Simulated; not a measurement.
# SbO6LuHo2, a composed functional: a self-consistent calculation at fixed positions

Program: an electronic-structure code (development build), plane waves with its own PAW datasets. The cell is a known structure type with other elements put in, at an estimated volume. It was generated, and needn't be a real material.

## Input

Lengths are in Å, energies in eV and positions fractional. Keys for the starting density, mixing and convergence are left out.

```yaml
crystal:
  lattice:
    - [0.0, 3.94175422, 3.94175422]
    - [3.94175422, 0.0, 3.94175422]
    - [3.94175422, 3.94175422, 0.0]
  atoms:
    - { symbol: Sb, position: [0.0, 0.0, 0.0] }
    - { symbol: O, position: [0.765, 0.235, 0.235] }
    - { symbol: O, position: [0.235, 0.765, 0.235] }
    - { symbol: O, position: [0.235, 0.765, 0.765] }
    - { symbol: O, position: [0.765, 0.235, 0.765] }
    - { symbol: O, position: [0.235, 0.235, 0.765] }
    - { symbol: O, position: [0.765, 0.765, 0.235] }
    - { symbol: Lu, position: [0.5, 0.5, 0.5] }
    - { symbol: Ho, position: [0.25, 0.25, 0.25] }
    - { symbol: Ho, position: [0.75, 0.75, 0.75] }
kpoints:
  mp_grid: { grid: [4, 4, 4], shift: [0.0, 0.0, 0.0] }
magnetization:
  spin_polarized: false
scf:
  occupations: { method: gaussian, width: 0.0245 }
  lower_state_search: "off"
hamiltonian:
  pseudopotentials: { kind: paw }
  xc: { exchange: { rpw86: 0.24, b88: 0.76 }, correlation: pbe }
basis:
  ecutwfc: 420
```

## Result

- Free energy: -47426.9891 eV per cell, -4742.6989 eV per atom (its zero depends on the PAW datasets)
- Energy extrapolated to zero smearing: -47426.9677 eV per cell
- Valence electrons: 118
- k-points at the start of the run: 8
- Spin: not polarised

Electrons near each atom are the smooth valence density's integral over a sphere (radii in Å: Sb 1.40, O 0.95, Lu 1.40, Ho 1.40). The spheres may overlap, only waves up to 11 Å⁻¹ are summed, and the values aren't ionic charges.

| Atom | Electrons |
|---|---|
| Sb 1 | 15.38 |
| O 2 | 5.87 |
| O 3 | 5.87 |
| O 4 | 5.87 |
| O 5 | 5.87 |
| O 6 | 5.87 |
| O 7 | 5.87 |
| Lu 8 | 23.70 |
| Ho 9 | 18.94 |
| Ho 10 | 18.94 |

Long-wave Fourier components of the smooth valence density, as its integral over the cell times exp(-iG·r), in electrons:

| h k l | d, Å | Re | Im |
|---|---|---|---|
| 1 1 1 | 4.551 | -6.38 | 0.00 |
| 0 0 1 | 4.551 | -6.38 | 0.00 |
| 0 1 0 | 4.551 | -6.38 | 0.00 |
| 1 0 0 | 4.551 | -6.38 | 0.00 |
| 0 1 1 | 3.942 | 8.90 | 0.00 |
| 1 0 1 | 3.942 | 8.90 | 0.00 |
| 1 1 0 | 3.942 | 8.90 | 0.00 |
| 1 1 2 | 2.787 | 42.5 | 0.00 |
| 1 -1 0 | 2.787 | 42.5 | 0.00 |
| 0 1 -1 | 2.787 | 42.5 | 0.00 |
| 1 0 -1 | 2.787 | 42.5 | 0.00 |
| 1 2 1 | 2.787 | 42.5 | 0.00 |
| 2 1 1 | 2.787 | 42.5 | 0.00 |
| 0 1 2 | 2.377 | -8.26 | 0.00 |

A later search on this cell and these settings reached a state 4.1 meV per atom lower, so the state above isn't the ground state.
